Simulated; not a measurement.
# O6Ti2La2, PBE: a self-consistent calculation at fixed positions

Program: an electronic-structure code (development build), plane waves with its own PAW datasets. The cell is disordered. It was generated, and needn't be a real material.

## Input

Lengths are in Å, energies in eV and positions fractional. Keys for the starting density, mixing and convergence are left out.

```yaml
crystal:
  lattice:
    - [4.998679, -0.063148, 0.130497]
    - [-0.646174, 4.886779, -0.714375]
    - [-0.593307, 0.178873, 5.5192]
  atoms:
    - { symbol: O, position: [0.515073, 0.351489, 0.001757] }
    - { symbol: O, position: [0.808669, 0.533571, 0.584819] }
    - { symbol: O, position: [0.694546, 0.209148, 0.210134] }
    - { symbol: O, position: [0.536392, 0.665674, 0.608443] }
    - { symbol: O, position: [0.823514, 0.24511, 0.695325] }
    - { symbol: O, position: [0.103086, 0.457163, 0.738704] }
    - { symbol: Ti, position: [0.683367, 0.759656, 0.157437] }
    - { symbol: Ti, position: [0.44892, 0.050521, 0.484749] }
    - { symbol: La, position: [0.178734, 0.936611, 0.919783] }
    - { symbol: La, position: [0.153038, 0.477427, 0.303196] }
kpoints:
  mp_grid: { grid: [4, 4, 3], shift: [0.0, 0.0, 0.0] }
magnetization:
  spin_polarized: false
scf:
  occupations: { method: fermi_dirac }
  lower_state_search: "off"
hamiltonian:
  pseudopotentials: { kind: paw }
  xc: pbe
basis:
  ecutwfc: 420
```

## Result

- Free energy: -20891.9986 eV per cell, -2089.1999 eV per atom (its zero depends on the PAW datasets)
- Energy extrapolated to zero smearing: -20891.8373 eV per cell
- Valence electrons: 82
- k-points at the start of the run: 26
- Spin: not polarised

Electrons near each atom are the smooth valence density's integral over a sphere (radii in Å: O 0.95, Ti 1.40, La 1.40). The spheres may overlap, only waves up to 11 Å⁻¹ are summed, and the values aren't ionic charges.

| Atom | Electrons |
|---|---|
| O 1 | 5.56 |
| O 2 | 5.60 |
| O 3 | 5.58 |
| O 4 | 5.57 |
| O 5 | 5.58 |
| O 6 | 5.59 |
| Ti 7 | 10.95 |
| Ti 8 | 11.00 |
| La 9 | 8.42 |
| La 10 | 8.49 |

Long-wave Fourier components of the smooth valence density, as its integral over the cell times exp(-iG·r), in electrons:

| h k l | d, Å | Re | Im |
|---|---|---|---|
| 0 0 1 | 5.502 | -4.55 | -1.66 |
| 1 0 0 | 4.924 | -9.64 | 6.41 |
| 0 1 0 | 4.897 | -5.36 | -1.99 |
| 0 1 -1 | 3.877 | -0.97 | 5.14 |
| 1 0 -1 | 3.860 | -1.56 | -7.72 |
| 1 -1 0 | 3.777 | -8.64 | -1.35 |
| 1 0 1 | 3.504 | 7.24 | 6.76 |
| 0 1 1 | 3.473 | 4.91 | -2.25 |
| 1 1 0 | 3.231 | -8.80 | -4.61 |
| 1 -1 1 | 3.130 | 13.9 | -5.96 |
| 1 -1 -1 | 3.098 | 9.12 | 0.98 |
| 1 1 -1 | 2.969 | 2.09 | -0.19 |
| 0 0 2 | 2.751 | -1.09 | -12.6 |
| 1 1 1 | 2.634 | 16.8 | 11.1 |

This state isn't known to be the ground state.
